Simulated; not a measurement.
# Rh4Er4B4, PBE: a self-consistent calculation at fixed positions

Program: an electronic-structure code (development build), plane waves with its own PAW datasets. The cell is a known structure type with other elements put in, then strained and with its atoms displaced. It was generated, and needn't be a real material.

## Input

Lengths are in Å, energies in eV and positions fractional. Keys for the starting density, mixing and convergence are left out.

```yaml
crystal:
  lattice:
    - [6.098804, -0.051712, -0.023114]
    - [-0.032235, 4.040094, -0.041232]
    - [-0.024173, -0.069175, 6.589544]
  atoms:
    - { symbol: Rh, position: [0.347885, 0.247573, 0.435485] }
    - { symbol: Rh, position: [0.155732, 0.736855, 0.937843] }
    - { symbol: Rh, position: [0.843773, 0.253444, 0.06157] }
    - { symbol: Rh, position: [0.650027, 0.73829, 0.557249] }
    - { symbol: Er, position: [0.008265, 0.254738, 0.685682] }
    - { symbol: Er, position: [0.488821, 0.756832, 0.182355] }
    - { symbol: Er, position: [0.498935, 0.255106, 0.805657] }
    - { symbol: Er, position: [0.000744, 0.749223, 0.304415] }
    - { symbol: B, position: [0.203232, 0.244848, 0.113494] }
    - { symbol: B, position: [0.296572, 0.759797, 0.613573] }
    - { symbol: B, position: [0.711679, 0.245162, 0.38843] }
    - { symbol: B, position: [0.79317, 0.75509, 0.891389] }
kpoints:
  mp_grid: { grid: [3, 5, 3], shift: [0.5, 0.0, 0.5] }
magnetization:
  spin_polarized: false
scf:
  occupations: { method: fermi_dirac }
  lower_state_search: "off"
hamiltonian:
  pseudopotentials: { kind: paw }
  xc: pbe
basis:
  ecutwfc: 420
```

## Result

- Free energy: -74582.6914 eV per cell, -6215.2243 eV per atom (its zero depends on the PAW datasets)
- Energy extrapolated to zero smearing: -74581.7215 eV per cell
- Valence electrons: 168
- k-points at the start of the run: 23
- Spin: not polarised

Electrons near each atom are the smooth valence density's integral over a sphere (radii in Å: Rh 1.40, Er 1.40, B 1.15). The spheres may overlap, only waves up to 11 Å⁻¹ are summed, and the values aren't ionic charges.

| Atom | Electrons |
|---|---|
| Rh 1 | 16.68 |
| Rh 2 | 16.71 |
| Rh 3 | 16.66 |
| Rh 4 | 16.65 |
| Er 5 | 20.40 |
| Er 6 | 20.44 |
| Er 7 | 20.43 |
| Er 8 | 20.43 |
| B 9 | 2.79 |
| B 10 | 2.79 |
| B 11 | 2.75 |
| B 12 | 2.74 |

Long-wave Fourier components of the smooth valence density, as its integral over the cell times exp(-iG·r), in electrons:

| h k l | d, Å | Re | Im |
|---|---|---|---|
| 0 0 1 | 6.588 | 0.49 | -0.52 |
| 1 0 0 | 6.098 | -0.67 | -2.65 |
| 1 0 -1 | 4.493 | 4.07 | 0.57 |
| 1 0 1 | 4.458 | 4.24 | -0.99 |
| 0 1 0 | 4.039 | -2.21 | -0.08 |
| 0 1 -1 | 3.476 | -36.9 | 3.95 |
| 0 1 1 | 3.412 | 36.2 | -0.25 |
| 1 -1 0 | 3.393 | -1.68 | -0.17 |
| 1 1 0 | 3.342 | -0.33 | -0.47 |
| 0 0 2 | 3.294 | -10.6 | -2.30 |
| 2 0 0 | 3.049 | 38.5 | 0.55 |
| 1 -1 1 | 3.033 | -30.8 | 3.25 |
| 1 1 -1 | 3.007 | 28.4 | 1.92 |
| 1 -1 -1 | 3.001 | -29.5 | -0.89 |

This state isn't known to be the ground state.
